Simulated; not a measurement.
# TeCu2Na2O6, LDA: a self-consistent calculation at fixed positions

Program: an electronic-structure code (development build), plane waves with its own PAW datasets. The cell is disordered. It was generated, and needn't be a real material.

## Input

Lengths are in Å, energies in eV and positions fractional. Keys for the starting density, mixing and convergence are left out.

```yaml
crystal:
  lattice:
    - [5.332705, 0.423059, 0.179019]
    - [1.342244, 4.846055, 0.462385]
    - [-0.203006, 0.044373, 6.082735]
  atoms:
    - { symbol: Te, position: [0.049679, 0.269168, 0.134782] }
    - { symbol: Cu, position: [0.03859, 0.784088, 0.916379] }
    - { symbol: Cu, position: [0.715217, 0.196122, 0.469855] }
    - { symbol: Na, position: [0.544182, 0.78071, 0.262354] }
    - { symbol: Na, position: [0.539822, 0.300813, 0.921061] }
    - { symbol: O, position: [0.971294, 0.474755, 0.462424] }
    - { symbol: O, position: [0.102675, 0.357285, 0.743585] }
    - { symbol: O, position: [0.682991, 0.716773, 0.705591] }
    - { symbol: O, position: [0.060332, 0.854835, 0.334412] }
    - { symbol: O, position: [0.251518, 0.715289, 0.592338] }
    - { symbol: O, position: [0.350362, 0.95217, 0.761891] }
kpoints:
  mp_grid: { grid: [4, 4, 3], shift: [0.0, 0.5, 0.0] }
magnetization:
  spin_polarized: false
scf:
  occupations: { method: fermi_dirac }
  lower_state_search: "off"
hamiltonian:
  pseudopotentials: { kind: paw }
  xc: lda
basis:
  ecutwfc: 420
```

## Result

- Free energy: -26182.7427 eV per cell, -2380.2493 eV per atom (its zero depends on the PAW datasets)
- Energy extrapolated to zero smearing: -26182.6439 eV per cell
- Valence electrons: 108
- k-points at the start of the run: 24
- Spin: not polarised

Electrons near each atom are the smooth valence density's integral over a sphere (radii in Å: Te 1.40, Cu 1.40, Na 1.40, O 0.95). The spheres may overlap, only waves up to 11 Å⁻¹ are summed, and the values aren't ionic charges.

| Atom | Electrons |
|---|---|
| Te 1 | 14.01 |
| Cu 2 | 18.22 |
| Cu 3 | 18.09 |
| Na 4 | 8.30 |
| Na 5 | 8.35 |
| O 6 | 5.34 |
| O 7 | 5.32 |
| O 8 | 5.28 |
| O 9 | 5.36 |
| O 10 | 5.27 |
| O 11 | 5.27 |

Long-wave Fourier components of the smooth valence density, as its integral over the cell times exp(-iG·r), in electrons:

| h k l | d, Å | Re | Im |
|---|---|---|---|
| 0 0 1 | 6.059 | -0.81 | 4.49 |
| 1 0 0 | 5.024 | 19.2 | 3.72 |
| 0 1 0 | 4.721 | 4.16 | -0.40 |
| 1 1 0 | 4.249 | 10.6 | 5.07 |
| 1 0 -1 | 3.930 | 4.24 | -14.7 |
| 0 1 1 | 3.908 | -10.7 | 5.65 |
| 1 0 1 | 3.808 | 18.6 | -18.6 |
| 1 1 1 | 3.578 | -19.1 | 2.76 |
| 0 1 -1 | 3.563 | 9.38 | 10.2 |
| 1 1 -1 | 3.387 | 5.33 | 3.92 |
| 0 0 2 | 3.029 | 7.96 | 15.2 |
| 1 -1 0 | 2.967 | -18.4 | -4.37 |
| 1 -1 -1 | 2.752 | 3.24 | -13.0 |
| 0 1 2 | 2.667 | -10.3 | -9.64 |

This state isn't known to be the ground state.
